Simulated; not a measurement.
# BeSe, PBE: a self-consistent calculation at fixed positions

Program: an electronic-structure code (development build), plane waves with its own PAW datasets. The cell is a slab in vacuum. It was generated, and needn't be a real material.

## Input

Lengths are in Å, energies in eV and positions fractional. Keys for the starting density, mixing and convergence are left out.

```yaml
crystal:
  lattice:
    - [3.502383, 0.0, 0.0]
    - [-1.732492, -3.047526, 0.0]
    - [0.0, 0.0, 11.984347]
  atoms:
    - { symbol: Be, position: [0.101668, 0.824297, 0.115247] }
    - { symbol: Se, position: [0.447323, 0.525015, 0.147701] }
kpoints:
  mp_grid: { grid: [6, 6, 1], shift: [0.0, 0.0, 0.0] }
magnetization:
  spin_polarized: false
scf:
  occupations: { method: fermi_dirac }
  lower_state_search: "off"
hamiltonian:
  pseudopotentials: { kind: paw }
  xc: pbe
basis:
  ecutwfc: 420
```

## Result

- Free energy: -5562.7648 eV per cell, -2781.3824 eV per atom (its zero depends on the PAW datasets)
- Energy extrapolated to zero smearing: -5562.7648 eV per cell
- Valence electrons: 18
- k-points at the start of the run: 20
- Spin: not polarised

Electrons near each atom are the smooth valence density's integral over a sphere (radii in Å: Be 1.31, Se 1.40). The spheres may overlap, only waves up to 11 Å⁻¹ are summed, and the values aren't ionic charges.

| Atom | Electrons |
|---|---|
| Be 1 | 2.45 |
| Se 2 | 15.35 |

Long-wave Fourier components of the smooth valence density, as its integral over the cell times exp(-iG·r), in electrons:

| h k l | d, Å | Re | Im |
|---|---|---|---|
| 0 0 1 | 11.984 | 10.7 | -13.7 |
| 0 0 2 | 5.992 | -3.88 | -15.2 |
| 0 0 3 | 3.995 | -12.5 | -5.26 |
| 0 1 0 | 3.047 | -10.7 | 2.21 |
| 1 0 0 | 3.045 | -10.1 | -3.91 |
| 1 -1 0 | 3.029 | 9.65 | 4.68 |
| 0 0 4 | 2.996 | -9.80 | 5.73 |
| 0 1 1 | 2.954 | -4.60 | 9.75 |
| 0 1 -1 | 2.954 | -7.96 | -7.07 |
| 1 0 1 | 2.951 | -8.91 | 5.60 |
| 1 0 -1 | 2.951 | -2.86 | -10.2 |
| 1 -1 1 | 2.936 | 9.38 | -4.85 |
| 1 -1 -1 | 2.936 | 1.95 | 10.3 |
| 0 1 2 | 2.716 | 4.73 | 9.05 |

This state isn't known to be the ground state.
